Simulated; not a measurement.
# Sn2Hf2Pd2, a composed functional: a self-consistent calculation at fixed positions

Program: an electronic-structure code (development build), plane waves with its own PAW datasets. The cell is strained, with displaced atoms. It was generated, and needn't be a real material.

## Input

Lengths are in Å, energies in eV and positions fractional. Keys for the starting density, mixing and convergence are left out.

```yaml
crystal:
  lattice:
    - [-3.170753, 6.014746, 3.14215]
    - [3.133014, -0.058889, 3.22219]
    - [3.162293, 3.047227, -0.088167]
  atoms:
    - { symbol: Sn, position: [0.267697, 0.766255, 0.525615] }
    - { symbol: Sn, position: [0.747799, 0.256591, 0.512305] }
    - { symbol: Hf, position: [0.002791, 0.954339, 0.033483] }
    - { symbol: Hf, position: [0.499508, 0.458518, 0.046952] }
    - { symbol: Pd, position: [0.132232, 0.419653, 0.241218] }
    - { symbol: Pd, position: [0.63285, 0.86067, 0.286894] }
kpoints:
  mp_grid: { grid: [3, 5, 5], shift: [0.0, 0.5, 0.0] }
magnetization:
  spin_polarized: false
scf:
  occupations: { method: fermi_dirac }
  lower_state_search: "off"
hamiltonian:
  pseudopotentials: { kind: paw }
  xc: { exchange: b88, correlation: lyp }
basis:
  ecutwfc: 420
```

## Result

- Free energy: -57549.2125 eV per cell, -9591.5354 eV per atom (its zero depends on the PAW datasets)
- Energy extrapolated to zero smearing: -57549.2072 eV per cell
- Valence electrons: 116
- k-points at the start of the run: 38
- Spin: not polarised

Electrons near each atom are the smooth valence density's integral over a sphere (radii in Å: Sn 1.40, Hf 1.40, Pd 1.40). The spheres may overlap, only waves up to 11 Å⁻¹ are summed, and the values aren't ionic charges.

| Atom | Electrons |
|---|---|
| Sn 1 | 12.55 |
| Sn 2 | 12.54 |
| Hf 3 | 24.03 |
| Hf 4 | 24.02 |
| Pd 5 | 17.71 |
| Pd 6 | 17.73 |

Long-wave Fourier components of the smooth valence density, as the integral over the cell of the density times exp(-iG·r), in electrons:

| h k l | d, Å | Re | Im |
|---|---|---|---|
| 1 0 0 | 7.190 | -1.52 | -0.37 |
| 0 1 0 | 3.907 | -2.81 | 4.41 |
| 0 1 1 | 3.777 | -0.49 | 3.10 |
| 1 0 1 | 3.747 | 4.68 | -2.24 |
| 0 0 1 | 3.703 | 16.4 | -34.0 |
| 1 -1 0 | 3.659 | 17.0 | 15.0 |
| 2 0 0 | 3.595 | 17.4 | -25.1 |
| 1 1 1 | 3.568 | 26.4 | 30.6 |
| 1 1 0 | 3.244 | 28.4 | 11.0 |
| 1 -1 -1 | 3.157 | 28.7 | -1.87 |
| 2 0 1 | 3.040 | 26.8 | -8.52 |
| 1 0 -1 | 2.970 | 3.19 | -3.98 |
| 2 -1 0 | 2.856 | -1.88 | 1.87 |
| 2 1 1 | 2.821 | 3.32 | -0.44 |

This state isn't known to be the ground state.
